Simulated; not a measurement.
# Tl2Cr2, HSE06: a self-consistent calculation at fixed positions

Program: an electronic-structure code (development build), plane waves with its own PAW datasets. The cell is a known structure type with other elements put in, at an estimated volume. It was generated, and needn't be a real material.

## Input

Lengths are in Å, energies in eV and positions fractional. Keys for the starting density, mixing and convergence are left out.

```yaml
crystal:
  lattice:
    - [4.550347, 0.0, 0.0]
    - [-2.275174, 3.940718, 0.0]
    - [0.0, 0.0, 5.690505]
  atoms:
    - { symbol: Tl, position: [0.3333, 0.6667, 0.25], spin: 0.0 }
    - { symbol: Tl, position: [0.6666, 0.3333, 0.75], spin: 0.0 }
    - { symbol: Cr, position: [0.0, 0.0, 0.0], spin: 3.0 }
    - { symbol: Cr, position: [0.0, 0.0, 0.5], spin: 3.0 }
kpoints:
  mp_grid: { grid: [3, 3, 2], shift: [0, 0, 0] }
magnetization:
  spin_polarized: true
scf:
  occupations: { method: fermi_dirac }
hamiltonian:
  pseudopotentials: { kind: paw }
  xc: hse06
basis:
  ecutwfc: 420
```

## Result

The hybrid ran on the mesh above. Its free energy and density were then corrected to a 5×5×3 mesh, by adding the change that a PBE run showed between the two meshes.

- Free energy: -29647.3606 eV per cell, -7411.8402 eV per atom (its zero depends on the PAW datasets)
- Valence electrons: 54
- Spin: collinear
- Total spin moment of the cell: about 0.0 μB

Electrons near each atom are the smooth valence density's integral over a sphere (radii in Å: Tl 1.40, Cr 1.40). The spheres may overlap, only waves up to 11 Å⁻¹ are summed, and the values aren't ionic charges. The spin moments are the program's own, from other spheres that don't overlap.

| Atom | Electrons | Spin moment, μB |
|---|---|---|
| Tl 1 | 11.29 | 0.00 |
| Tl 2 | 11.29 | 0.00 |
| Cr 3 | 12.99 | -4.10 |
| Cr 4 | 12.99 | 4.10 |

Long-wave Fourier components of the smooth valence density, as its integral over the cell times exp(-iG·r), in electrons:

| h k l | d, Å | Re | Im |
|---|---|---|---|
| 0 1 0 | 3.941 | 13.0 | 0.00 |
| 1 0 0 | 3.941 | 13.0 | 0.00 |
| 1 -1 0 | 3.941 | 13.0 | 0.00 |
| 0 1 1 | 3.240 | 12.9 | 0.00 |
| 0 1 -1 | 3.240 | -12.9 | 0.00 |
| 1 0 1 | 3.240 | -12.9 | 0.00 |
| 1 0 -1 | 3.240 | 12.9 | 0.00 |
| 1 -1 1 | 3.240 | 12.9 | 0.00 |
| 1 -1 -1 | 3.240 | -12.9 | 0.00 |
| 0 0 2 | 2.845 | 5.04 | 0.00 |
| 0 1 2 | 2.307 | 20.3 | 0.00 |
| 0 1 -2 | 2.307 | 20.3 | 0.00 |
| 1 0 2 | 2.307 | 20.3 | 0.00 |
| 1 0 -2 | 2.307 | 20.3 | 0.00 |

This state isn't known to be the ground state.
